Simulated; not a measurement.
# FeY, r2SCAN: a self-consistent calculation at fixed positions

Program: an electronic-structure code (development build), plane waves with its own PAW datasets. The cell is a known structure type with other elements put in, at an estimated volume. It was generated, and needn't be a real material.

## Input

Lengths are in Å, energies in eV and positions fractional. Keys for the starting density, mixing and convergence are left out.

```yaml
crystal:
  lattice:
    - [3.094102, 0.0, 0.0]
    - [0.0, 3.094102, 0.0]
    - [0.0, 0.0, 4.226202]
  atoms:
    - { symbol: Fe, position: [0.0, 0.0, 0.0] }
    - { symbol: "Y", position: [0.5, 0.5, 0.5] }
kpoints:
  mp_grid: { grid: [6, 6, 4], shift: [0.0, 0.0, 0.0] }
magnetization:
  spin_polarized: false
scf:
  occupations: { method: gaussian, width: 0.1264 }
  lower_state_search: "off"
hamiltonian:
  pseudopotentials: { kind: paw }
  xc: r2scan
basis:
  ecutwfc: 500
```

## Result

- Free energy: -8343.6644 eV per cell, -4171.8322 eV per atom (its zero depends on the PAW datasets)
- Energy extrapolated to zero smearing: -8343.6469 eV per cell
- Valence electrons: 27
- k-points at the start of the run: 30
- Spin: not polarised

Electrons near each atom are the smooth valence density's integral over a sphere (radii in Å: Fe 1.40, Y 1.40). The spheres may overlap, only waves up to 11 Å⁻¹ are summed, and the values aren't ionic charges.

| Atom | Electrons |
|---|---|
| Fe 1 | 15.40 |
| Y 2 | 9.00 |

Long-wave Fourier components of the smooth valence density, as its integral over the cell times exp(-iG·r), in electrons:

| h k l | d, Å | Re | Im |
|---|---|---|---|
| 0 0 1 | 4.226 | 6.19 | 0.00 |
| 0 1 0 | 3.094 | 6.25 | 0.00 |
| 1 0 0 | 3.094 | 6.25 | 0.00 |
| 0 1 1 | 2.497 | 14.2 | 0.00 |
| 0 1 -1 | 2.497 | 14.2 | 0.00 |
| 1 0 1 | 2.497 | 14.2 | 0.00 |
| 1 0 -1 | 2.497 | 14.2 | 0.00 |
| 1 1 0 | 2.188 | 12.5 | 0.00 |
| 1 -1 0 | 2.188 | 12.5 | 0.00 |
| 0 0 2 | 2.113 | 11.9 | 0.00 |
| 1 1 1 | 1.943 | 5.42 | 0.00 |
| 1 1 -1 | 1.943 | 5.42 | 0.00 |
| 1 -1 1 | 1.943 | 5.42 | 0.00 |
| 1 -1 -1 | 1.943 | 5.42 | 0.00 |

This state isn't known to be the ground state.
